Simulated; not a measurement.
# N4Li4Zn4, PBE: a self-consistent calculation at fixed positions

Program: an electronic-structure code (development build), plane waves with its own PAW datasets. The cell is a crystal's, with a point defect. It was generated, and needn't be a real material.

## Input

Lengths are in Å, energies in eV and positions fractional. Keys for the starting density, mixing and convergence are left out.

```yaml
crystal:
  lattice:
    - [-2.418202, 0.172585, 2.416699]
    - [2.636739, -4.781417, 2.290065]
    - [2.291893, 4.781742, 2.63556]
  atoms:
    - { symbol: "N", position: [0.993291, 0.98802, 0.988203] }
    - { symbol: "N", position: [0.993976, 0.490813, 0.503139] }
    - { symbol: "N", position: [0.529281, 0.01284, 0.497537] }
    - { symbol: Li, position: [0.494623, 0.506648, 0.000255] }
    - { symbol: Zn, position: [0.006505, 0.377265, 0.128486] }
    - { symbol: Zn, position: [0.999907, 0.88411, 0.637283] }
    - { symbol: Zn, position: [0.500237, 0.36629, 0.623124] }
    - { symbol: Zn, position: [0.506991, 0.878848, 0.131916] }
    - { symbol: Li, position: [0.99515, 0.122656, 0.37873] }
    - { symbol: Li, position: [0.990134, 0.62875, 0.869741] }
    - { symbol: "N", position: [0.493789, 0.138533, 0.880633] }
    - { symbol: Li, position: [0.493202, 0.628142, 0.376819] }
kpoints:
  mp_grid: { grid: [5, 3, 3], shift: [0.0, 0.5, 0.5] }
magnetization:
  spin_polarized: false
scf:
  occupations: { method: fermi_dirac }
  lower_state_search: "off"
hamiltonian:
  pseudopotentials: { kind: paw }
  xc: pbe
basis:
  ecutwfc: 420
```

## Result

- Free energy: -15623.4018 eV per cell, -1301.9502 eV per atom (its zero depends on the PAW datasets)
- Energy extrapolated to zero smearing: -15623.3545 eV per cell
- Valence electrons: 80
- k-points at the start of the run: 23
- Spin: not polarised

Electrons near each atom are the smooth valence density's integral over a sphere (radii in Å: N 1.02, Li 1.40, Zn 1.40). The spheres may overlap, only waves up to 11 Å⁻¹ are summed, and the values aren't ionic charges.

| Atom | Electrons |
|---|---|
| N 1 | 4.78 |
| N 2 | 4.84 |
| N 3 | 4.85 |
| Li 4 | 4.30 |
| Zn 5 | 11.59 |
| Zn 6 | 11.67 |
| Zn 7 | 11.87 |
| Zn 8 | 11.77 |
| Li 9 | 4.02 |
| Li 10 | 3.77 |
| N 11 | 4.48 |
| Li 12 | 3.63 |

Long-wave Fourier components of the smooth valence density, as the integral over the cell of the density times exp(-iG·r), in electrons:

| h k l | d, Å | Re | Im |
|---|---|---|---|
| 0 0 1 | 5.625 | -0.59 | 1.71 |
| 0 1 0 | 5.624 | 3.97 | -2.55 |
| 0 1 -1 | 4.763 | 1.24 | -1.00 |
| 0 1 1 | 3.484 | 3.24 | 2.10 |
| 1 0 0 | 3.405 | 0.18 | 0.93 |
| 1 -1 0 | 2.994 | -2.04 | -0.48 |
| 1 0 1 | 2.993 | 0.94 | -0.58 |
| 1 -1 1 | 2.913 | 13.9 | 24.1 |
| 0 1 -2 | 2.890 | -0.02 | -2.70 |
| 0 2 -1 | 2.889 | -2.41 | 0.24 |
| 1 0 -1 | 2.840 | 0.88 | -0.78 |
| 1 1 0 | 2.838 | -2.81 | 2.80 |
| 0 0 2 | 2.812 | 9.74 | -23.3 |
| 0 2 0 | 2.812 | 11.4 | 24.1 |

This state isn't known to be the ground state.
